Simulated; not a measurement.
# EuCa7F16, r2SCAN: a self-consistent calculation at fixed positions

Program: an electronic-structure code (development build), plane waves with its own PAW datasets. The cell is a crystal's, with a point defect. It was generated, and needn't be a real material.

## Input

Lengths are in Å, energies in eV and positions fractional. Keys for the starting density, mixing and convergence are left out.

```yaml
crystal:
  lattice:
    - [0.0, 5.45734747, 5.45734747]
    - [5.45734747, 0.0, 5.45734747]
    - [5.45734747, 5.45734747, 0.0]
  atoms:
    - { symbol: Eu, position: [0.0, 0.0, 0.0], spin: 6.0 }
    - { symbol: Ca, position: [0.0, 0.0, 0.5] }
    - { symbol: Ca, position: [0.0, 0.5, 0.0] }
    - { symbol: Ca, position: [0.0, 0.5, 0.5] }
    - { symbol: Ca, position: [0.5, 0.0, 0.0] }
    - { symbol: Ca, position: [0.5, 0.0, 0.5] }
    - { symbol: Ca, position: [0.5, 0.5, 0.0] }
    - { symbol: Ca, position: [0.5, 0.5, 0.5] }
    - { symbol: F, position: [0.123887508, 0.123887508, 0.123887508] }
    - { symbol: F, position: [0.123887508, 0.123887508, 0.628337475] }
    - { symbol: F, position: [0.123887508, 0.628337475, 0.123887508] }
    - { symbol: F, position: [0.125, 0.625, 0.625] }
    - { symbol: F, position: [0.628337475, 0.123887508, 0.123887508] }
    - { symbol: F, position: [0.625, 0.125, 0.625] }
    - { symbol: F, position: [0.625, 0.625, 0.125] }
    - { symbol: F, position: [0.625, 0.625, 0.625] }
    - { symbol: F, position: [0.375, 0.375, 0.375] }
    - { symbol: F, position: [0.375, 0.375, 0.875] }
    - { symbol: F, position: [0.375, 0.875, 0.375] }
    - { symbol: F, position: [0.371662525, 0.876112492, 0.876112492] }
    - { symbol: F, position: [0.875, 0.375, 0.375] }
    - { symbol: F, position: [0.876112492, 0.371662525, 0.876112492] }
    - { symbol: F, position: [0.876112492, 0.876112492, 0.371662525] }
    - { symbol: F, position: [0.876112492, 0.876112492, 0.876112492] }
kpoints:
  mp_grid: { grid: [3, 3, 3], shift: [0.0, 0.0, 0.0] }
magnetization:
  spin_polarized: true
scf:
  occupations: { method: fermi_dirac }
hamiltonian:
  pseudopotentials: { kind: paw }
  xc: r2scan
basis:
  ecutwfc: 500
total_charge: 1
```

## Result

- Free energy: -34550.7950 eV per cell, -1439.6165 eV per atom (its zero depends on the PAW datasets)
- Energy extrapolated to zero smearing: -34550.7915 eV per cell
- Valence electrons: 198
- k-points at the start of the run: 4
- Spin: collinear
- Total spin moment of the cell: about 6.0 μB

Electrons near each atom are the smooth valence density's integral over a sphere (radii in Å: Eu 1.40, Ca 1.40, F 0.96). The spheres may overlap, only waves up to 11 Å⁻¹ are summed, and the values aren't ionic charges. The spin moments are the program's own, from other spheres that don't overlap.

| Atom | Electrons | Spin moment, μB |
|---|---|---|
| Eu 1 | 14.57 | 5.93 |
| Ca 2 | 8.46 | 0.00 |
| Ca 3 | 8.46 | 0.00 |
| Ca 4 | 8.46 | 0.00 |
| Ca 5 | 8.46 | 0.00 |
| Ca 6 | 8.46 | 0.00 |
| Ca 7 | 8.46 | 0.00 |
| Ca 8 | 8.47 | 0.00 |
| F 9 | 6.77 | -0.01 |
| F 10 | 6.77 | -0.01 |
| F 11 | 6.77 | -0.01 |
| F 12 | 6.76 | 0.00 |
| F 13 | 6.77 | -0.01 |
| F 14 | 6.76 | 0.00 |
| F 15 | 6.76 | 0.00 |
| F 16 | 6.76 | 0.00 |
| F 17 | 6.76 | 0.00 |
| F 18 | 6.76 | 0.00 |
| F 19 | 6.76 | 0.00 |
| F 20 | 6.77 | -0.01 |
| F 21 | 6.76 | 0.00 |
| F 22 | 6.77 | -0.01 |
| F 23 | 6.77 | -0.01 |
| F 24 | 6.77 | -0.01 |

Long-wave Fourier components of the smooth valence density, as its integral over the cell times exp(-iG·r), in electrons:

| h k l | d, Å | Re | Im |
|---|---|---|---|
| 0 0 1 | 6.302 | 6.20 | 0.00 |
| 0 1 0 | 6.302 | 6.20 | 0.00 |
| 1 0 0 | 6.302 | 6.20 | 0.00 |
| 1 1 1 | 6.302 | 6.20 | 0.00 |
| 0 1 1 | 5.457 | 6.39 | 0.00 |
| 1 0 1 | 5.457 | 6.39 | 0.00 |
| 1 1 0 | 5.457 | 6.39 | 0.00 |
| 0 1 -1 | 3.859 | 4.77 | 0.00 |
| 1 0 -1 | 3.859 | 4.77 | 0.00 |
| 1 1 2 | 3.859 | 4.77 | 0.00 |
| 1 2 1 | 3.859 | 4.77 | 0.00 |
| 1 -1 0 | 3.859 | 4.77 | 0.00 |
| 2 1 1 | 3.859 | 4.77 | 0.00 |
| 1 1 -1 | 3.291 | 4.45 | 0.00 |

This state isn't known to be the ground state.
